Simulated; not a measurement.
# In4Ca2As4, PBE: a self-consistent calculation at fixed positions

Program: an electronic-structure code (development build), plane waves with its own PAW datasets. The cell is a known structure type with other elements put in, at an estimated volume. It was generated, and needn't be a real material.

## Input

Lengths are in Å, energies in eV and positions fractional. Keys for the starting density, mixing and convergence are left out.

```yaml
crystal:
  lattice:
    - [2.06348, 3.57405, 0.0]
    - [-2.06348, 3.57405, 0.0]
    - [0.0, 0.0, 17.701495]
  atoms:
    - { symbol: In, position: [0.33333, 0.33334, 0.1736] }
    - { symbol: In, position: [0.66667, 0.66666, 0.6736] }
    - { symbol: In, position: [0.33333, 0.33334, 0.3264] }
    - { symbol: In, position: [0.66667, 0.66666, 0.8264] }
    - { symbol: Ca, position: [0.0, 0.0, 0.0] }
    - { symbol: Ca, position: [0.0, 0.0, 0.5] }
    - { symbol: As, position: [0.33333, 0.33334, 0.60916] }
    - { symbol: As, position: [0.66667, 0.66666, 0.10916] }
    - { symbol: As, position: [0.33333, 0.33334, 0.89084] }
    - { symbol: As, position: [0.66667, 0.66666, 0.39084] }
kpoints:
  mp_grid: { grid: [5, 5, 1], shift: [0.0, 0.0, 0.5] }
magnetization:
  spin_polarized: false
scf:
  occupations: { method: fermi_dirac, width: 0.0155 }
  lower_state_search: "off"
hamiltonian:
  pseudopotentials: { kind: paw }
  xc: pbe
basis:
  ecutwfc: 420
```

## Result

- Free energy: -45455.2354 eV per cell, -4545.5235 eV per atom (its zero depends on the PAW datasets)
- Energy extrapolated to zero smearing: -45455.2354 eV per cell
- Valence electrons: 132
- k-points at the start of the run: 5
- Spin: not polarised

Electrons near each atom are the smooth valence density's integral over a sphere (radii in Å: In 1.40, Ca 1.40, As 1.40). The spheres may overlap, only waves up to 11 Å⁻¹ are summed, and the values aren't ionic charges.

| Atom | Electrons |
|---|---|
| In 1 | 11.57 |
| In 2 | 11.57 |
| In 3 | 11.57 |
| In 4 | 11.57 |
| Ca 5 | 8.42 |
| Ca 6 | 8.42 |
| As 7 | 14.21 |
| As 8 | 14.21 |
| As 9 | 14.21 |
| As 10 | 14.21 |

Long-wave Fourier components of the smooth valence density, as its integral over the cell times exp(-iG·r), in electrons:

| h k l | d, Å | Re | Im |
|---|---|---|---|
| 0 0 2 | 8.851 | 1.85 | 0.00 |
| 0 0 4 | 4.425 | -44.2 | 0.00 |
| 1 0 0 | 3.574 | -27.2 | 0.00 |
| 0 1 0 | 3.574 | -27.2 | 0.00 |
| 1 1 0 | 3.574 | -27.2 | 0.00 |
| 1 0 1 | 3.503 | -1.85 | 0.00 |
| 1 0 -1 | 3.503 | 1.85 | 0.00 |
| 0 1 1 | 3.503 | -1.85 | 0.00 |
| 0 1 -1 | 3.503 | 1.85 | 0.00 |
| 1 1 1 | 3.503 | 1.85 | 0.00 |
| 1 1 -1 | 3.503 | -1.85 | 0.00 |
| 1 0 2 | 3.314 | 17.2 | 0.00 |
| 1 0 -2 | 3.314 | 17.2 | 0.00 |
| 0 1 2 | 3.314 | 17.2 | 0.00 |

This state isn't known to be the ground state.
